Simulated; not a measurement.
# CsSe2Li, PBE: a self-consistent calculation at fixed positions

Program: an electronic-structure code (development build), plane waves with its own PAW datasets. The cell is a known structure type with other elements put in, at an estimated volume. It was generated, and needn't be a real material.

## Input

Lengths are in Å, energies in eV and positions fractional. Keys for the starting density, mixing and convergence are left out.

```yaml
crystal:
  lattice:
    - [2.017329, 3.494113, 0.0]
    - [-2.017329, 3.494113, 0.0]
    - [0.0, 0.0, 7.027965]
  atoms:
    - { symbol: Cs, position: [0.0, 0.0, 0.0] }
    - { symbol: Se, position: [0.3333, 0.3334, 0.2247] }
    - { symbol: Se, position: [0.6667, 0.6666, 0.7753] }
    - { symbol: Li, position: [0.0, 0.0, 0.5] }
kpoints:
  mp_grid: { grid: [5, 5, 3], shift: [0.0, 0.0, 0.0] }
magnetization:
  spin_polarized: false
scf:
  occupations: { method: fermi_dirac, width: 0.0221 }
  lower_state_search: "off"
hamiltonian:
  pseudopotentials: { kind: paw }
  xc: pbe
basis:
  ecutwfc: 420
```

## Result

- Free energy: -16811.6232 eV per cell, -4202.9058 eV per atom (its zero depends on the PAW datasets)
- Energy extrapolated to zero smearing: -16811.6168 eV per cell
- Valence electrons: 44
- k-points at the start of the run: 24
- Spin: not polarised

Electrons near each atom are the smooth valence density's integral over a sphere (radii in Å: Cs 1.40, Se 1.40, Li 1.40). The spheres may overlap, only waves up to 11 Å⁻¹ are summed, and the values aren't ionic charges.

| Atom | Electrons |
|---|---|
| Cs 1 | 6.91 |
| Se 2 | 15.01 |
| Se 3 | 15.01 |
| Li 4 | 2.34 |

Long-wave Fourier components of the smooth valence density, as its integral over the cell times exp(-iG·r), in electrons:

| h k l | d, Å | Re | Im |
|---|---|---|---|
| 0 0 1 | 7.028 | 9.27 | 0.00 |
| 0 0 2 | 3.514 | -16.9 | 0.00 |
| 0 1 0 | 3.494 | -6.15 | 0.00 |
| 1 1 0 | 3.494 | -6.13 | 0.00 |
| 1 0 0 | 3.494 | -6.13 | 0.00 |
| 0 1 1 | 3.129 | -19.5 | 0.00 |
| 0 1 -1 | 3.129 | 18.7 | 0.00 |
| 1 1 1 | 3.129 | 18.7 | 0.00 |
| 1 1 -1 | 3.129 | -19.5 | 0.00 |
| 1 0 1 | 3.129 | -19.5 | 0.00 |
| 1 0 -1 | 3.129 | 18.7 | 0.00 |
| 0 1 2 | 2.478 | 7.19 | 0.00 |
| 0 1 -2 | 2.478 | 17.6 | 0.00 |
| 1 0 2 | 2.478 | 7.18 | 0.00 |

This state isn't known to be the ground state.
